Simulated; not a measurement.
# P2K5, a composed functional: a self-consistent calculation at fixed positions

Program: an electronic-structure code (development build), plane waves with its own PAW datasets. The cell is a crystal's, with a point defect. It was generated, and needn't be a real material.

## Input

Lengths are in Å, energies in eV and positions fractional. Keys for the starting density, mixing and convergence are left out.

```yaml
crystal:
  lattice:
    - [2.866905, 4.893554, 0.037135]
    - [-2.933057, 4.931746, 0.090608]
    - [-0.094431, 0.130243, 10.161341]
  atoms:
    - { symbol: P, position: [0.408121, 0.282936, 0.25185] }
    - { symbol: P, position: [0.664414, 0.678796, 0.757985] }
    - { symbol: K, position: [0.377538, 0.273731, 0.562009] }
    - { symbol: K, position: [0.285157, 0.354271, 0.910741] }
    - { symbol: K, position: [0.68642, 0.669149, 0.380525] }
    - { symbol: K, position: [0.002567, 0.047489, 0.259026] }
    - { symbol: K, position: [0.047, 0.936087, 0.78986] }
kpoints:
  mp_grid: { grid: [2, 2, 1], shift: [0, 0, 0] }
magnetization:
  spin_polarized: false
scf:
  occupations: { method: fermi_dirac }
hamiltonian:
  pseudopotentials: { kind: paw }
  xc: { preset: r2scan0, exx: 0.332 }
basis:
  ecutwfc: 500
```

## Result

The hybrid ran on the mesh above. Its free energy and density were then corrected to a 4×4×2 mesh, by adding the change that an r2SCAN run showed between the two meshes.

- Free energy: -9229.7511 eV per cell, -1318.5359 eV per atom (its zero depends on the PAW datasets)
- Valence electrons: 55
- k-points at the start of the run: 4
- Spin: not polarised

Electrons near each atom are the smooth valence density's integral over a sphere (radii in Å: P 1.39, K 1.40). The spheres may overlap, only waves up to 11 Å⁻¹ are summed, and the values aren't ionic charges.

| Atom | Electrons |
|---|---|
| P 1 | 4.19 |
| P 2 | 4.14 |
| K 3 | 7.83 |
| K 4 | 7.81 |
| K 5 | 7.83 |
| K 6 | 7.86 |
| K 7 | 7.86 |

Long-wave Fourier components of the smooth valence density, as its integral over the cell times exp(-iG·r), in electrons:

| h k l | d, Å | Re | Im |
|---|---|---|---|
| 0 0 1 | 10.158 | -4.95 | 1.63 |
| 0 0 2 | 5.079 | -12.6 | 12.9 |
| 0 1 0 | 5.022 | 1.84 | -5.88 |
| 1 0 0 | 4.965 | -0.93 | -6.05 |
| 1 1 0 | 4.911 | -2.79 | 4.44 |
| 0 1 1 | 4.554 | -0.82 | -3.17 |
| 1 1 1 | 4.466 | -0.82 | 1.69 |
| 1 0 -1 | 4.466 | -0.04 | -5.73 |
| 1 0 1 | 4.456 | 12.3 | -6.04 |
| 0 1 -1 | 4.451 | 2.65 | -0.10 |
| 1 1 -1 | 4.378 | 8.93 | 4.58 |
| 0 1 2 | 3.624 | -17.0 | -8.15 |
| 1 1 2 | 3.577 | -8.72 | 4.70 |
| 1 0 -2 | 3.555 | -8.55 | -6.68 |

This state isn't known to be the ground state.
